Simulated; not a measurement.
# F6CdSn, PBE: a self-consistent calculation at fixed positions

Program: an electronic-structure code (development build), plane waves with its own PAW datasets. The cell is strained, with displaced atoms. It was generated, and needn't be a real material.

## Input

Lengths are in Å, energies in eV and positions fractional. Keys for the starting density, mixing and convergence are left out.

```yaml
crystal:
  lattice:
    - [5.524808, 0.002771, 0.075946]
    - [-2.760004, 4.70054, -0.155771]
    - [0.066615, -3.256788, 5.107708]
  atoms:
    - { symbol: F, position: [0.371471, 0.25413, 0.279571] }
    - { symbol: F, position: [0.024859, 0.425073, 0.234585] }
    - { symbol: F, position: [0.842083, 0.897094, 0.248836] }
    - { symbol: F, position: [0.60711, 0.767287, 0.723774] }
    - { symbol: F, position: [0.948379, 0.568729, 0.769686] }
    - { symbol: F, position: [0.200577, 0.239578, 0.785065] }
    - { symbol: Cd, position: [0.489554, 0.00107, 0.507511] }
    - { symbol: Sn, position: [0.97758, 0.021629, 0.009913] }
kpoints:
  mp_grid: { grid: [4, 5, 4], shift: [0.5, 0.0, 0.0] }
magnetization:
  spin_polarized: false
scf:
  occupations: { method: fermi_dirac }
  lower_state_search: "off"
hamiltonian:
  pseudopotentials: { kind: paw }
  xc: pbe
basis:
  ecutwfc: 420
```

## Result

- Free energy: -19128.8893 eV per cell, -2391.1112 eV per atom (its zero depends on the PAW datasets)
- Energy extrapolated to zero smearing: -19128.8893 eV per cell
- Valence electrons: 76
- k-points at the start of the run: 40
- Spin: not polarised

Electrons near each atom are the smooth valence density's integral over a sphere (radii in Å: F 0.96, Cd 1.40, Sn 1.40). The spheres may overlap, only waves up to 11 Å⁻¹ are summed, and the values aren't ionic charges.

| Atom | Electrons |
|---|---|
| F 1 | 6.66 |
| F 2 | 6.79 |
| F 3 | 6.74 |
| F 4 | 6.68 |
| F 5 | 6.66 |
| F 6 | 6.62 |
| Cd 7 | 18.18 |
| Sn 8 | 13.01 |

Long-wave Fourier components of the smooth valence density, as its integral over the cell times exp(-iG·r), in electrons:

| h k l | d, Å | Re | Im |
|---|---|---|---|
| 0 0 1 | 5.023 | -5.33 | -0.01 |
| 0 1 -1 | 4.549 | 0.86 | 1.36 |
| 1 0 0 | 4.542 | 2.43 | 0.03 |
| 1 -1 0 | 4.475 | 4.34 | 5.74 |
| 1 -1 1 | 4.114 | 23.2 | 1.84 |
| 1 0 -1 | 4.030 | 28.4 | 5.11 |
| 0 1 0 | 3.901 | 19.4 | -4.12 |
| 0 1 -2 | 3.012 | 20.8 | 3.35 |
| 1 0 1 | 2.953 | 23.9 | -2.03 |
| 1 -1 -1 | 2.886 | 20.1 | 4.83 |
| 2 -1 0 | 2.762 | 7.13 | 2.48 |
| 1 1 -1 | 2.727 | 6.94 | 5.87 |
| 1 -2 1 | 2.722 | 8.65 | -1.14 |
| 1 -1 2 | 2.604 | -9.29 | 0.49 |

This state isn't known to be the ground state.
